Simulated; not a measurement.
# Ca2F2S2, HSE06: a self-consistent calculation at fixed positions

Program: an electronic-structure code (development build), plane waves with its own PAW datasets. The cell is a known structure type with other elements put in, then strained and with its atoms displaced. It was generated, and needn't be a real material.

## Input

Lengths are in Å, energies in eV and positions fractional. Keys for the starting density, mixing and convergence are left out.

```yaml
crystal:
  lattice:
    - [3.861026, 0.074389, -0.043926]
    - [0.074389, 3.831404, 0.019639]
    - [-0.077228, 0.034528, 6.844686]
  atoms:
    - { symbol: Ca, position: [0.231433, 0.251159, 0.214197] }
    - { symbol: Ca, position: [0.743204, 0.714839, 0.732379] }
    - { symbol: F, position: [0.690813, 0.228707, 0.000136] }
    - { symbol: F, position: [0.253408, 0.74771, 0.016598] }
    - { symbol: S, position: [0.277589, 0.254579, 0.641236] }
    - { symbol: S, position: [0.712141, 0.700902, 0.348753] }
kpoints:
  mp_grid: { grid: [3, 3, 2], shift: [0, 0, 0] }
magnetization:
  spin_polarized: false
scf:
  occupations: { method: fermi_dirac }
hamiltonian:
  pseudopotentials: { kind: paw }
  xc: hse06
basis:
  ecutwfc: 420
```

## Result

The hybrid ran on the mesh above. Its free energy and density were then corrected to a 5×5×3 mesh, by adding the change that a PBE run showed between the two meshes.

- Free energy: -7062.9224 eV per cell, -1177.1537 eV per atom (its zero depends on the PAW datasets)
- Valence electrons: 46
- k-points at the start of the run: 10
- Spin: not polarised

Electrons near each atom are the smooth valence density's integral over a sphere (radii in Å: Ca 1.40, F 0.96, S 1.32). The spheres may overlap, only waves up to 11 Å⁻¹ are summed, and the values aren't ionic charges.

| Atom | Electrons |
|---|---|
| Ca 1 | 8.50 |
| Ca 2 | 8.48 |
| F 3 | 6.72 |
| F 4 | 6.73 |
| S 5 | 5.19 |
| S 6 | 5.18 |

Long-wave Fourier components of the smooth valence density, as its integral over the cell times exp(-iG·r), in electrons:

| h k l | d, Å | Re | Im |
|---|---|---|---|
| 0 0 1 | 6.843 | 8.25 | -0.76 |
| 1 0 0 | 3.858 | -3.42 | -0.40 |
| 0 1 0 | 3.829 | -2.07 | -0.26 |
| 0 0 2 | 3.421 | -1.50 | -5.49 |
| 1 0 -1 | 3.394 | 6.51 | -1.49 |
| 0 1 1 | 3.357 | -5.12 | -2.38 |
| 1 0 1 | 3.328 | -9.14 | -3.00 |
| 0 1 -1 | 3.326 | 7.89 | -1.21 |
| 1 1 0 | 2.772 | -4.36 | -0.10 |
| 1 -1 0 | 2.667 | 3.71 | -1.74 |
| 1 0 -2 | 2.590 | 3.83 | -0.52 |
| 1 1 -1 | 2.577 | 11.5 | 3.37 |
| 0 1 2 | 2.565 | -1.51 | -0.63 |
| 1 1 1 | 2.562 | 10.5 | 2.16 |

This state isn't known to be the ground state.
